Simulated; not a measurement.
# HfNb6Fe6, r2SCAN: a self-consistent calculation at fixed positions

Program: an electronic-structure code (development build), plane waves with its own PAW datasets. The cell is a known structure type with other elements put in, at an estimated volume. It was generated, and needn't be a real material.

## Input

Lengths are in Å, energies in eV and positions fractional. Keys for the starting density, mixing and convergence are left out.

```yaml
crystal:
  lattice:
    - [2.500392, 4.330803, 0.0]
    - [-2.500392, 4.330803, 0.0]
    - [0.0, 0.0, 8.013617]
  atoms:
    - { symbol: Hf, position: [0.0, 0.0, 0.0] }
    - { symbol: Nb, position: [0.3333, 0.3334, 0.5] }
    - { symbol: Nb, position: [0.6666, 0.6667, 0.5] }
    - { symbol: Nb, position: [0.3333, 0.3334, 0.0] }
    - { symbol: Nb, position: [0.6666, 0.6667, 0.0] }
    - { symbol: Nb, position: [0.0, 0.0, 0.345] }
    - { symbol: Nb, position: [0.0, 0.0, 0.655] }
    - { symbol: Fe, position: [0.5, 0.5, 0.2489] }
    - { symbol: Fe, position: [0.5, 0.0, 0.2489] }
    - { symbol: Fe, position: [0.0, 0.5, 0.2489] }
    - { symbol: Fe, position: [0.0, 0.5, 0.7511] }
    - { symbol: Fe, position: [0.5, 0.0, 0.7511] }
    - { symbol: Fe, position: [0.5, 0.5, 0.7511] }
kpoints:
  mp_grid: { grid: [4, 4, 3], shift: [0.0, 0.0, 0.5] }
magnetization:
  spin_polarized: false
scf:
  occupations: { method: fermi_dirac }
  lower_state_search: "off"
hamiltonian:
  pseudopotentials: { kind: paw }
  xc: r2scan
basis:
  ecutwfc: 500
```

## Result

- Free energy: -70026.5689 eV per cell, -5386.6591 eV per atom (its zero depends on the PAW datasets)
- Energy extrapolated to zero smearing: -70026.3593 eV per cell
- Valence electrons: 200
- k-points at the start of the run: 14
- Spin: not polarised

Electrons near each atom are the smooth valence density's integral over a sphere (radii in Å: Hf 1.40, Nb 1.40, Fe 1.40). The spheres may overlap, only waves up to 11 Å⁻¹ are summed, and the values aren't ionic charges.

| Atom | Electrons |
|---|---|
| Hf 1 | 24.23 |
| Nb 2 | 11.83 |
| Nb 3 | 11.83 |
| Nb 4 | 11.98 |
| Nb 5 | 11.98 |
| Nb 6 | 11.76 |
| Nb 7 | 11.76 |
| Fe 8 | 16.58 |
| Fe 9 | 16.58 |
| Fe 10 | 16.58 |
| Fe 11 | 16.58 |
| Fe 12 | 16.58 |
| Fe 13 | 16.58 |

Long-wave Fourier components of the smooth valence density, as its integral over the cell times exp(-iG·r), in electrons:

| h k l | d, Å | Re | Im |
|---|---|---|---|
| 0 0 1 | 8.014 | 11.7 | 0.00 |
| 0 1 0 | 4.331 | -5.99 | 0.01 |
| 1 0 0 | 4.331 | -5.99 | -0.01 |
| 1 1 0 | 4.331 | -5.98 | 0.00 |
| 0 0 2 | 4.007 | -29.7 | 0.00 |
| 0 1 1 | 3.810 | 10.1 | 0.00 |
| 0 1 -1 | 3.810 | 10.1 | 0.00 |
| 1 0 1 | 3.810 | 10.1 | 0.00 |
| 1 0 -1 | 3.810 | 10.1 | 0.00 |
| 1 1 1 | 3.810 | 10.1 | 0.00 |
| 1 1 -1 | 3.810 | 10.1 | 0.00 |
| 0 1 2 | 2.941 | 21.7 | 0.00 |
| 0 1 -2 | 2.941 | 21.7 | 0.00 |
| 1 0 2 | 2.941 | 21.7 | 0.00 |

This state isn't known to be the ground state.
